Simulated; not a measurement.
# Pt2Os2Yb, a composed functional: a self-consistent calculation at fixed positions

Program: an electronic-structure code (development build), plane waves with its own PAW datasets. The cell is a known structure type with other elements put in, then strained and with its atoms displaced. It was generated, and needn't be a real material.

## Input

Lengths are in Å, energies in eV and positions fractional. Keys for the starting density, mixing and convergence are left out.

```yaml
crystal:
  lattice:
    - [-0.023958, 4.025589, 0.035055]
    - [3.898803, -0.023958, -0.01226]
    - [1.952159, 1.958681, -4.790962]
  atoms:
    - { symbol: Pt, position: [0.758636, 0.250651, 0.496094] }
    - { symbol: Pt, position: [0.250563, 0.732852, 0.52149] }
    - { symbol: Os, position: [0.369649, 0.357951, 0.261831] }
    - { symbol: Os, position: [0.620877, 0.61456, 0.74805] }
    - { symbol: Yb, position: [0.012817, 0.981759, 0.011784] }
kpoints:
  mp_grid: { grid: [5, 5, 4], shift: [0.0, 0.0, 0.5] }
magnetization:
  spin_polarized: false
scf:
  occupations: { method: fermi_dirac }
  lower_state_search: "off"
hamiltonian:
  pseudopotentials: { kind: paw }
  xc: { exchange: slater, correlation: vwn5 }
basis:
  ecutwfc: 420
```

## Result

- Free energy: -60286.8149 eV per cell, -12057.3630 eV per atom (its zero depends on the PAW datasets)
- Energy extrapolated to zero smearing: -60286.7045 eV per cell
- Valence electrons: 92
- k-points at the start of the run: 50
- Spin: not polarised

Electrons near each atom are the smooth valence density's integral over a sphere (radii in Å: Pt 1.40, Os 1.40, Yb 1.40). The spheres may overlap, only waves up to 11 Å⁻¹ are summed, and the values aren't ionic charges.

| Atom | Electrons |
|---|---|
| Pt 1 | 18.17 |
| Pt 2 | 18.19 |
| Os 3 | 15.92 |
| Os 4 | 16.01 |
| Yb 5 | 22.28 |

Long-wave Fourier components of the smooth valence density, as its integral over the cell times exp(-iG·r), in electrons:

| h k l | d, Å | Re | Im |
|---|---|---|---|
| 0 0 1 | 4.802 | -9.81 | 0.13 |
| 1 0 0 | 3.735 | 3.55 | -1.98 |
| 1 0 1 | 3.689 | 4.70 | -2.93 |
| 0 1 1 | 3.620 | 2.71 | -0.08 |
| 0 1 0 | 3.605 | 1.83 | 0.72 |
| 1 -1 0 | 2.817 | 12.2 | -2.38 |
| 1 1 1 | 2.784 | 12.2 | 1.47 |
| 1 0 -1 | 2.527 | 23.7 | 0.51 |
| 1 0 2 | 2.484 | 22.8 | -3.31 |
| 0 1 2 | 2.481 | 27.2 | -0.33 |
| 0 1 -1 | 2.467 | 27.2 | 4.21 |
| 1 -1 -1 | 2.448 | 31.0 | -2.15 |
| 1 1 0 | 2.416 | 30.7 | 0.83 |
| 1 -1 1 | 2.413 | 29.4 | -5.96 |

This state isn't known to be the ground state.
